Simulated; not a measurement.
# AlPO4, PBE: a self-consistent calculation at fixed positions

Program: an electronic-structure code (development build), plane waves with its own PAW datasets. The cell is strained, with displaced atoms. It was generated, and needn't be a real material.

## Input

Lengths are in Å, energies in eV and positions fractional. Keys for the starting density, mixing and convergence are left out.

```yaml
crystal:
  lattice:
    - [-2.468274, 2.449473, 3.288827]
    - [2.497029, -2.551665, 3.385054]
    - [2.51776, 2.601151, -3.363923]
  atoms:
    - { symbol: Al, position: [0.022648, 0.983253, 0.015811] }
    - { symbol: P, position: [0.233997, 0.734996, 0.486714] }
    - { symbol: O, position: [0.378838, 0.422293, 0.525808] }
    - { symbol: O, position: [0.691505, 0.118778, 0.056954] }
    - { symbol: O, position: [0.969671, 0.831457, 0.532772] }
    - { symbol: O, position: [0.14652, 0.613531, 0.032196] }
kpoints:
  mp_grid: { grid: [5, 5, 5], shift: [0.0, 0.0, 0.0] }
magnetization:
  spin_polarized: false
scf:
  occupations: { method: fermi_dirac }
  lower_state_search: "off"
hamiltonian:
  pseudopotentials: { kind: paw }
  xc: pbe
basis:
  ecutwfc: 420
```

## Result

- Free energy: -3562.4509 eV per cell, -593.7418 eV per atom (its zero depends on the PAW datasets)
- Energy extrapolated to zero smearing: -3562.4509 eV per cell
- Valence electrons: 32
- k-points at the start of the run: 63
- Spin: not polarised

Electrons near each atom are the smooth valence density's integral over a sphere (radii in Å: Al 1.40, P 1.39, O 0.95). The spheres may overlap, only waves up to 11 Å⁻¹ are summed, and the values aren't ionic charges.

| Atom | Electrons |
|---|---|
| Al 1 | 2.66 |
| P 2 | 6.72 |
| O 3 | 5.59 |
| O 4 | 5.52 |
| O 5 | 5.93 |
| O 6 | 5.57 |

Long-wave Fourier components of the smooth valence density, as its integral over the cell times exp(-iG·r), in electrons:

| h k l | d, Å | Re | Im |
|---|---|---|---|
| 0 1 -1 | 4.086 | 3.81 | -3.47 |
| 0 1 0 | 4.026 | -1.48 | 4.40 |
| 1 0 -1 | 3.991 | -0.38 | 5.05 |
| 1 0 0 | 3.968 | 3.59 | -4.24 |
| 0 0 1 | 3.593 | -1.50 | -1.21 |
| 1 -1 0 | 3.523 | -2.67 | 0.64 |
| 1 1 -1 | 3.336 | -3.12 | -0.10 |
| 1 -1 1 | 2.524 | -10.9 | 7.45 |
| 1 -1 -1 | 2.507 | -13.3 | 1.17 |
| 1 1 -2 | 2.463 | -1.81 | 15.0 |
| 0 2 -1 | 2.456 | 4.86 | -13.1 |
| 1 1 0 | 2.426 | 5.06 | 14.6 |
| 2 0 -1 | 2.390 | -3.81 | -12.4 |
| 0 1 -2 | 2.167 | -1.89 | 2.47 |

This state isn't known to be the ground state.
